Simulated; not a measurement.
# Sb2Ni2Sm, PBE: a self-consistent calculation at fixed positions

Program: an electronic-structure code (development build), plane waves with its own PAW datasets. The cell is strained, with displaced atoms. It was generated, and needn't be a real material.

## Input

Lengths are in Å, energies in eV and positions fractional. Keys for the starting density, mixing and convergence are left out.

```yaml
crystal:
  lattice:
    - [-0.222999, 4.085461, 0.122807]
    - [4.08279, -0.222999, 0.016855]
    - [1.910497, 1.789892, -4.923291]
  atoms:
    - { symbol: Sb, position: [0.357471, 0.361908, 0.22809] }
    - { symbol: Sb, position: [0.664295, 0.650899, 0.700348] }
    - { symbol: Ni, position: [0.785331, 0.174044, 0.541138] }
    - { symbol: Ni, position: [0.214386, 0.760501, 0.484508] }
    - { symbol: Sm, position: [0.945806, 0.003842, 0.982338] }
kpoints:
  mp_grid: { grid: [5, 5, 4], shift: [0.0, 0.0, 0.0] }
magnetization:
  spin_polarized: true
scf:
  occupations: { method: gaussian, width: 0.0182 }
hamiltonian:
  pseudopotentials: { kind: paw }
  xc: pbe
basis:
  ecutwfc: 420
```

## Result

- Free energy: -32891.2955 eV per cell, -6578.2591 eV per atom (its zero depends on the PAW datasets)
- Energy extrapolated to zero smearing: -32891.2947 eV per cell
- Valence electrons: 82
- k-points at the start of the run: 51
- Spin: collinear
- Total spin moment of the cell: about 5.7 μB

Electrons near each atom are the smooth valence density's integral over a sphere (radii in Å: Sb 1.40, Ni 1.38, Sm 1.40). The spheres may overlap, only waves up to 11 Å⁻¹ are summed, and the values aren't ionic charges. The spin moments are the program's own, from other spheres that don't overlap.

| Atom | Electrons | Spin moment, μB |
|---|---|---|
| Sb 1 | 13.59 | -0.01 |
| Sb 2 | 14.23 | 0.00 |
| Ni 3 | 18.71 | -0.01 |
| Ni 4 | 18.42 | 0.00 |
| Sm 5 | 14.02 | 5.39 |

Long-wave Fourier components of the smooth valence density, as its integral over the cell times exp(-iG·r), in electrons:

| h k l | d, Å | Re | Im |
|---|---|---|---|
| 0 0 1 | 4.986 | -21.4 | 3.49 |
| 1 0 0 | 3.842 | 4.74 | 4.44 |
| 0 1 0 | 3.781 | 5.63 | 1.91 |
| 0 1 1 | 3.747 | -7.32 | -2.22 |
| 1 0 1 | 3.687 | -18.0 | 3.04 |
| 1 -1 0 | 3.044 | 2.52 | 7.63 |
| 1 1 1 | 2.728 | -2.66 | 1.83 |
| 1 0 -1 | 2.651 | 19.6 | -2.36 |
| 1 -1 -1 | 2.639 | 29.3 | -0.53 |
| 0 1 -1 | 2.590 | 9.39 | -7.57 |
| 1 -1 1 | 2.559 | 24.8 | -2.28 |
| 0 1 2 | 2.557 | 15.5 | 5.88 |
| 1 0 2 | 2.501 | 29.2 | 5.56 |
| 0 0 2 | 2.493 | 16.3 | -8.68 |

This state isn't known to be the ground state. An open f shell has many self-consistent states, and a run often ends in a higher one.
